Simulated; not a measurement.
# Yb2Se2, a composed functional: a self-consistent calculation at fixed positions

Program: an electronic-structure code (development build), plane waves with its own PAW datasets. The cell is strained, with displaced atoms. It was generated, and needn't be a real material.

## Input

Lengths are in Å, energies in eV and positions fractional. Keys for the starting density, mixing and convergence are left out.

```yaml
crystal:
  lattice:
    - [-2.930501, 0.00268, 2.928348]
    - [2.927467, 0.001278, 2.925313]
    - [-0.001401, 5.853033, 0.003958]
  atoms:
    - { symbol: Yb, position: [0.010091, 0.90598, 0.491986], spin: 1.0 }
    - { symbol: Yb, position: [0.489862, 0.549996, 0.014154], spin: 1.0 }
    - { symbol: Se, position: [0.015604, 0.051053, 0.998249], spin: 0.0 }
    - { symbol: Se, position: [0.492443, 0.511671, 0.455563], spin: 0.0 }
kpoints:
  mp_grid: { grid: [3, 3, 2], shift: [0, 0, 0] }
magnetization:
  spin_polarized: true
scf:
  occupations: { method: gaussian, width: 0.196 }
hamiltonian:
  pseudopotentials: { kind: paw }
  xc: { preset: r2scan0, exx: 0.122 }
basis:
  ecutwfc: 500
```

## Result

The hybrid ran on the mesh above. Its free energy and density were then corrected to a 4×4×3 mesh, by adding the change that an r2SCAN run showed between the two meshes.

- Free energy: -38570.1842 eV per cell, -9642.5461 eV per atom (its zero depends on the PAW datasets)
- Valence electrons: 80
- k-points at the start of the run: 10
- Spin: collinear, with every site's spin moment under 0.01 μB

Electrons near each atom are the smooth valence density's integral over a sphere (radii in Å: Yb 1.40, Se 1.40). The spheres may overlap, only waves up to 11 Å⁻¹ are summed, and the values aren't ionic charges.

| Atom | Electrons |
|---|---|
| Yb 1 | 22.19 |
| Yb 2 | 22.21 |
| Se 3 | 15.23 |
| Se 4 | 15.36 |

Long-wave Fourier components of the smooth valence density, as its integral over the cell times exp(-iG·r), in electrons:

| h k l | d, Å | Re | Im |
|---|---|---|---|
| 0 0 1 | 5.853 | 0.50 | -6.80 |
| 1 0 0 | 4.143 | -0.08 | -4.36 |
| 0 1 0 | 4.138 | -2.95 | 13.6 |
| 1 0 1 | 3.384 | -12.3 | 3.46 |
| 0 1 1 | 3.380 | -7.54 | -4.83 |
| 1 0 -1 | 3.379 | -11.7 | -4.70 |
| 0 1 -1 | 3.378 | -10.1 | -13.1 |
| 1 -1 0 | 2.929 | 49.4 | -0.20 |
| 1 1 0 | 2.927 | 50.6 | -0.52 |
| 0 0 2 | 2.926 | 52.2 | 4.73 |
| 1 -1 1 | 2.620 | 2.59 | 11.4 |
| 1 1 1 | 2.619 | 1.08 | -19.8 |
| 1 -1 -1 | 2.619 | 1.89 | 20.3 |
| 1 1 -1 | 2.616 | 1.05 | -10.5 |

This state isn't known to be the ground state.
